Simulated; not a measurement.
# B6Cr2Th, PBE: a self-consistent calculation at fixed positions

Program: an electronic-structure code (development build), plane waves with its own PAW datasets. The cell is strained, with displaced atoms. It was generated, and needn't be a real material.

## Input

Lengths are in Å, energies in eV and positions fractional. Keys for the starting density, mixing and convergence are left out.

```yaml
crystal:
  lattice:
    - [-1.563085, 3.281105, 4.236276]
    - [3.18582, 0.022677, 0.004652]
    - [1.610414, 3.30749, -4.239197]
  atoms:
    - { symbol: B, position: [0.538517, 0.302243, 0.942847] }
    - { symbol: B, position: [0.061885, 0.293758, 0.464527] }
    - { symbol: B, position: [0.456223, 0.696707, 0.075987] }
    - { symbol: B, position: [0.928473, 0.695435, 0.531896] }
    - { symbol: Cr, position: [0.328523, 0.818388, 0.645291] }
    - { symbol: Cr, position: [0.655928, 0.160894, 0.334536] }
    - { symbol: Th, position: [0.99902, 0.006514, 0.995255] }
    - { symbol: B, position: [0.64437, 0.507116, 0.645364] }
    - { symbol: B, position: [0.356638, 0.528782, 0.351796] }
kpoints:
  mp_grid: { grid: [4, 6, 4], shift: [0.0, 0.0, 0.5] }
magnetization:
  spin_polarized: false
scf:
  occupations: { method: fermi_dirac }
  lower_state_search: "off"
hamiltonian:
  pseudopotentials: { kind: paw }
  xc: pbe
basis:
  ecutwfc: 420
```

## Result

- Free energy: -20929.6080 eV per cell, -2325.5120 eV per atom (its zero depends on the PAW datasets)
- Energy extrapolated to zero smearing: -20929.5449 eV per cell
- Valence electrons: 58
- k-points at the start of the run: 48
- Spin: not polarised

Electrons near each atom are the smooth valence density's integral over a sphere (radii in Å: B 1.15, Cr 1.40, Th 1.40). The spheres may overlap, only waves up to 11 Å⁻¹ are summed, and the values aren't ionic charges.

| Atom | Electrons |
|---|---|
| B 1 | 3.22 |
| B 2 | 3.28 |
| B 3 | 3.30 |
| B 4 | 3.31 |
| Cr 5 | 14.10 |
| Cr 6 | 14.22 |
| Th 7 | 8.73 |
| B 8 | 3.19 |
| B 9 | 3.31 |

Long-wave Fourier components of the smooth valence density, as the integral over the cell of the density times exp(-iG·r), in electrons:

| h k l | d, Å | Re | Im |
|---|---|---|---|
| 0 0 1 | 5.205 | -8.58 | -0.96 |
| 1 0 0 | 5.200 | -7.53 | -0.50 |
| 1 0 -1 | 4.240 | -5.30 | -0.39 |
| 1 0 1 | 3.294 | 17.3 | 2.44 |
| 0 1 0 | 2.985 | 8.07 | 0.74 |
| 1 -1 -1 | 2.979 | 10.3 | -1.19 |
| 0 1 1 | 2.884 | -12.5 | -2.59 |
| 1 -1 0 | 2.852 | -13.0 | 0.64 |
| 0 0 2 | 2.602 | -0.73 | -0.82 |
| 2 0 0 | 2.600 | -2.38 | -0.59 |
| 1 0 -2 | 2.599 | 18.4 | -1.56 |
| 2 0 -1 | 2.597 | 18.2 | 0.62 |
| 1 1 0 | 2.387 | 11.1 | 0.65 |
| 1 -1 -2 | 2.382 | 8.00 | -0.86 |

This state isn't known to be the ground state. Spin polarisation was switched off, and a magnetic state may lie much lower.
